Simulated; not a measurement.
# B2YIr3FeAlF5, r2SCAN: a self-consistent calculation at fixed positions

Program: an electronic-structure code (development build), plane waves with its own PAW datasets. The cell is a stack of two films. It was generated, and needn't be a real material.

## Input

Lengths are in Å, energies in eV and positions fractional. Keys for the starting density, mixing and convergence are left out.

```yaml
crystal:
  lattice:
    - [3.292911, 0.04464, -0.005014]
    - [0.95768, 5.128505, -0.050133]
    - [-0.015332, -0.09671, 10.165523]
  atoms:
    - { symbol: B, position: [0.860948, 0.721788, 0.23318] }
    - { symbol: B, position: [0.842568, 0.213003, 0.07681] }
    - { symbol: "Y", position: [0.846282, 0.23464, 0.379915] }
    - { symbol: Ir, position: [0.345277, 0.721964, 0.375594] }
    - { symbol: Ir, position: [0.356404, 0.471165, 0.156107] }
    - { symbol: Ir, position: [0.363294, 0.972279, 0.147305] }
    - { symbol: Fe, position: [0.870871, 0.234901, 0.676425] }
    - { symbol: Al, position: [0.594689, 0.834142, 0.912425] }
    - { symbol: F, position: [0.021882, 0.936946, 0.552599] }
    - { symbol: F, position: [0.757781, 0.546712, 0.804128] }
    - { symbol: F, position: [0.081903, 0.822951, 0.915386] }
    - { symbol: F, position: [0.454441, 0.06535, 0.776895] }
    - { symbol: F, position: [0.283938, 0.39687, 0.582139] }
kpoints:
  mp_grid: { grid: [6, 4, 2], shift: [0.0, 0.0, 0.5] }
magnetization:
  spin_polarized: false
scf:
  occupations: { method: cold, width: 0.289 }
  lower_state_search: "off"
hamiltonian:
  pseudopotentials: { kind: paw }
  xc: r2scan
basis:
  ecutwfc: 500
```

## Result

- Free energy: -49096.0983 eV per cell, -3776.6229 eV per atom (its zero depends on the PAW datasets)
- Energy extrapolated to zero smearing: -49096.0808 eV per cell
- Valence electrons: 122
- k-points at the start of the run: 24
- Spin: not polarised

Electrons near each atom are the smooth valence density's integral over a sphere (radii in Å: B 1.15, Y 1.40, Ir 1.40, Fe 1.40, Al 1.40, F 0.96). The spheres may overlap, only waves up to 11 Å⁻¹ are summed, and the values aren't ionic charges.

| Atom | Electrons |
|---|---|
| B 1 | 3.25 |
| B 2 | 2.92 |
| Y 3 | 8.96 |
| Ir 4 | 16.21 |
| Ir 5 | 16.46 |
| Ir 6 | 16.49 |
| Fe 7 | 15.59 |
| Al 8 | 4.79 |
| F 9 | 6.74 |
| F 10 | 6.78 |
| F 11 | 6.96 |
| F 12 | 6.78 |
| F 13 | 6.71 |

Long-wave Fourier components of the smooth valence density, as its integral over the cell times exp(-iG·r), in electrons:

| h k l | d, Å | Re | Im |
|---|---|---|---|
| 0 0 1 | 10.164 | -5.11 | -11.3 |
| 0 1 0 | 5.114 | 3.83 | -3.12 |
| 0 0 2 | 5.082 | -17.0 | -14.1 |
| 0 1 -1 | 4.604 | -13.1 | 3.65 |
| 0 1 1 | 4.534 | 17.7 | 11.5 |
| 0 1 -2 | 3.640 | 27.1 | 10.2 |
| 0 1 2 | 3.571 | -19.3 | 6.87 |
| 0 0 3 | 3.388 | -8.96 | -11.9 |
| 1 0 0 | 3.229 | -2.79 | -14.3 |
| 1 0 1 | 3.078 | -30.8 | 12.8 |
| 1 0 -1 | 3.077 | 11.4 | -21.1 |
| 1 1 0 | 3.011 | 22.1 | -8.43 |
| 1 1 -1 | 2.895 | -16.2 | 7.36 |
| 1 1 1 | 2.879 | -11.3 | -2.42 |

This state isn't known to be the ground state.
